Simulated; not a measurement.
# Tl2Na2, a composed functional: a self-consistent calculation at fixed positions

Program: an electronic-structure code (development build), plane waves with its own PAW datasets. The cell is strained, with displaced atoms. It was generated, and needn't be a real material.

## Input

Lengths are in Å, energies in eV and positions fractional. Keys for the starting density, mixing and convergence are left out.

```yaml
crystal:
  lattice:
    - [0.017116, 3.832132, 3.759371]
    - [3.860029, -0.006151, 3.782639]
    - [3.840731, 3.836102, 0.013146]
  atoms:
    - { symbol: Tl, position: [0.464301, 0.500486, 0.531994] }
    - { symbol: Tl, position: [0.742885, 0.745867, 0.780718] }
    - { symbol: Na, position: [0.009253, 0.985933, 0.983035] }
    - { symbol: Na, position: [0.23179, 0.23824, 0.257405] }
kpoints:
  mp_grid: { grid: [3, 2, 3], shift: [0, 0, 0] }
magnetization:
  spin_polarized: false
scf:
  occupations: { method: gaussian, width: 0.1081 }
hamiltonian:
  pseudopotentials: { kind: paw }
  xc:
    exchange: pbe
    correlation: pbe
    exx: { coeff: 0.396, omega: 0.174 }
basis:
  ecutwfc: 420
```

## Result

The hybrid ran on the mesh above. Its free energy and density were then corrected to a 4×4×4 mesh, by adding the change that a PBE run showed between the two meshes.

- Free energy: -25872.9726 eV per cell, -6468.2432 eV per atom (its zero depends on the PAW datasets)
- Valence electrons: 44
- k-points at the start of the run: 10
- Spin: not polarised

Electrons near each atom are the smooth valence density's integral over a sphere (radii in Å: Tl 1.40, Na 1.40). The spheres may overlap, only waves up to 11 Å⁻¹ are summed, and the values aren't ionic charges.

| Atom | Electrons |
|---|---|
| Tl 1 | 11.28 |
| Tl 2 | 11.28 |
| Na 3 | 8.24 |
| Na 4 | 8.23 |

Long-wave Fourier components of the smooth valence density, as its integral over the cell times exp(-iG·r), in electrons:

| h k l | d, Å | Re | Im |
|---|---|---|---|
| 0 1 0 | 4.423 | -1.74 | 2.74 |
| 1 1 1 | 4.413 | -4.30 | -1.16 |
| 0 0 1 | 4.393 | -0.36 | 4.54 |
| 1 0 0 | 4.387 | -1.35 | -0.52 |
| 0 1 1 | 3.842 | -0.20 | 0.89 |
| 1 0 1 | 3.837 | 0.10 | 1.31 |
| 1 1 0 | 3.764 | -0.06 | 0.13 |
| 1 -1 0 | 2.716 | 24.7 | 0.82 |
| 1 1 2 | 2.714 | 24.3 | -0.84 |
| 1 2 1 | 2.702 | 24.5 | 2.30 |
| 0 1 -1 | 2.691 | 24.5 | 3.16 |
| 2 1 1 | 2.684 | 24.3 | 3.10 |
| 1 0 -1 | 2.676 | 23.7 | 3.84 |
| 0 2 1 | 2.319 | -0.42 | 3.68 |

This state isn't known to be the ground state.
